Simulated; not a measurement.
# K2SeCl6, a composed functional: a self-consistent calculation at fixed positions

Program: an electronic-structure code (development build), plane waves with its own PAW datasets. The cell is a known structure type with other elements put in, then strained and with its atoms displaced. It was generated, and needn't be a real material.

## Input

Lengths are in Å, energies in eV and positions fractional. Keys for the starting density, mixing and convergence are left out.

```yaml
crystal:
  lattice:
    - [-0.004701, 5.148842, 5.179547]
    - [4.959644, 0.181236, 4.99361]
    - [5.144325, 5.147585, -0.003445]
  atoms:
    - { symbol: K, position: [0.226908, 0.249211, 0.203043] }
    - { symbol: K, position: [0.766641, 0.715179, 0.762142] }
    - { symbol: Se, position: [0.973138, 0.060724, 0.977695] }
    - { symbol: Cl, position: [0.788244, 0.241019, 0.22486] }
    - { symbol: Cl, position: [0.224723, 0.77654, 0.254531] }
    - { symbol: Cl, position: [0.228124, 0.759128, 0.764443] }
    - { symbol: Cl, position: [0.761087, 0.227081, 0.781895] }
    - { symbol: Cl, position: [0.256687, 0.252404, 0.734561] }
    - { symbol: Cl, position: [0.755783, 0.740489, 0.275266] }
kpoints:
  mp_grid: { grid: [3, 3, 3], shift: [0.0, 0.0, 0.5] }
magnetization:
  spin_polarized: false
scf:
  occupations: { method: fermi_dirac }
  lower_state_search: "off"
hamiltonian:
  pseudopotentials: { kind: paw }
  xc: { exchange: r2scan, correlation: pbe }
basis:
  ecutwfc: 500
```

## Result

- Free energy: -15074.4956 eV per cell, -1674.9440 eV per atom (its zero depends on the PAW datasets)
- Energy extrapolated to zero smearing: -15074.4956 eV per cell
- Valence electrons: 76
- k-points at the start of the run: 14
- Spin: not polarised

Electrons near each atom are the smooth valence density's integral over a sphere (radii in Å: K 1.40, Se 1.40, Cl 1.28). The spheres may overlap, only waves up to 11 Å⁻¹ are summed, and the values aren't ionic charges.

| Atom | Electrons |
|---|---|
| K 1 | 7.79 |
| K 2 | 7.78 |
| Se 3 | 14.99 |
| Cl 4 | 6.28 |
| Cl 5 | 6.21 |
| Cl 6 | 6.19 |
| Cl 7 | 6.33 |
| Cl 8 | 6.17 |
| Cl 9 | 6.15 |

Long-wave Fourier components of the smooth valence density, as its integral over the cell times exp(-iG·r), in electrons:

| h k l | d, Å | Re | Im |
|---|---|---|---|
| 1 0 0 | 5.921 | 19.2 | 1.95 |
| 0 0 1 | 5.920 | 17.5 | 2.00 |
| 1 1 1 | 5.915 | 12.5 | -1.78 |
| 0 1 0 | 5.638 | 13.3 | -4.76 |
| 1 1 0 | 5.083 | 10.2 | -4.71 |
| 1 0 1 | 5.053 | 10.9 | 2.12 |
| 0 1 1 | 5.049 | 10.6 | -8.12 |
| 1 0 -1 | 3.653 | 14.9 | 1.44 |
| 2 1 1 | 3.652 | 13.5 | 4.55 |
| 1 1 2 | 3.639 | 13.0 | 5.42 |
| 0 1 -1 | 3.519 | 12.7 | -7.35 |
| 1 2 1 | 3.515 | 12.4 | -1.56 |
| 1 -1 0 | 3.508 | 12.9 | 4.41 |
| 2 1 0 | 3.116 | 12.5 | -0.98 |

This state isn't known to be the ground state.
